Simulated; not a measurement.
# Tm4CrLiO8, r2SCAN: a self-consistent calculation at fixed positions

Program: an electronic-structure code (development build), plane waves with its own PAW datasets. The cell is a known structure type with other elements put in, at an estimated volume. It was generated, and needn't be a real material.

## Input

Lengths are in Å, energies in eV and positions fractional. Keys for the starting density, mixing and convergence are left out.

```yaml
crystal:
  lattice:
    - [-5.06043851, 0.0, 0.0]
    - [0.0, -5.05976415, 0.0]
    - [0.0, 2.52988258, 6.33742502]
  atoms:
    - { symbol: Tm, position: [0.0, 0.3622, 0.7244] }
    - { symbol: Tm, position: [0.0, 0.6378, 0.2756] }
    - { symbol: Tm, position: [0.5, 0.8622, 0.7244] }
    - { symbol: Tm, position: [0.5, 0.1378, 0.2756] }
    - { symbol: Cr, position: [0.0, 0.0, 0.0] }
    - { symbol: Li, position: [0.5, 0.5, 0.0] }
    - { symbol: O, position: [0.752, 0.767, 0.0] }
    - { symbol: O, position: [0.248, 0.233, 0.0] }
    - { symbol: O, position: [0.752, 0.233, 0.0] }
    - { symbol: O, position: [0.248, 0.767, 0.0] }
    - { symbol: O, position: [0.0, 0.1808, 0.3616] }
    - { symbol: O, position: [0.0, 0.8192, 0.6384] }
    - { symbol: O, position: [0.5, 0.6808, 0.3616] }
    - { symbol: O, position: [0.5, 0.3192, 0.6384] }
kpoints:
  mp_grid: { grid: [4, 4, 3], shift: [0.0, 0.5, 0.0] }
magnetization:
  spin_polarized: false
scf:
  occupations: { method: fermi_dirac, width: 0.0152 }
hamiltonian:
  pseudopotentials: { kind: paw }
  xc: r2scan
basis:
  ecutwfc: 500
```

## Result

- Free energy: -59842.4991 eV per cell, -4274.4642 eV per atom (its zero depends on the PAW datasets)
- Energy extrapolated to zero smearing: -59842.4672 eV per cell
- Valence electrons: 157
- k-points at the start of the run: 24 (the crystal's symmetry wasn't imposed)
- Spin: not polarised

Electrons near each atom are the smooth valence density's integral over a sphere (radii in Å: Tm 1.40, Cr 1.40, Li 1.40, O 0.95). The spheres may overlap, only waves up to 11 Å⁻¹ are summed, and the values aren't ionic charges.

| Atom | Electrons |
|---|---|
| Tm 1 | 20.78 |
| Tm 2 | 20.78 |
| Tm 3 | 20.82 |
| Tm 4 | 20.82 |
| Cr 5 | 16.22 |
| Li 6 | 4.68 |
| O 7 | 5.85 |
| O 8 | 5.85 |
| O 9 | 5.85 |
| O 10 | 5.85 |
| O 11 | 5.65 |
| O 12 | 5.65 |
| O 13 | 5.64 |
| O 14 | 5.64 |

Long-wave Fourier components of the smooth valence density, as its integral over the cell times exp(-iG·r), in electrons:

| h k l | d, Å | Re | Im |
|---|---|---|---|
| 0 0 1 | 6.337 | 9.80 | 0.00 |
| 1 0 0 | 5.060 | 9.42 | 0.00 |
| 0 1 -1 | 4.699 | 11.3 | 0.00 |
| 0 1 0 | 4.699 | 11.3 | 0.00 |
| 1 0 1 | 3.954 | 8.80 | 0.00 |
| 1 0 -1 | 3.954 | 8.80 | 0.00 |
| 1 1 -1 | 3.443 | -23.5 | 0.01 |
| 1 -1 1 | 3.443 | -23.5 | 0.01 |
| 1 1 0 | 3.443 | -23.5 | -0.01 |
| 1 -1 0 | 3.443 | -23.5 | -0.01 |
| 0 1 -2 | 3.243 | 9.75 | 0.00 |
| 0 1 1 | 3.243 | 9.75 | 0.00 |
| 0 0 2 | 3.169 | -34.4 | 0.00 |
| 1 1 -2 | 2.730 | 45.0 | 0.01 |

This state isn't known to be the ground state.
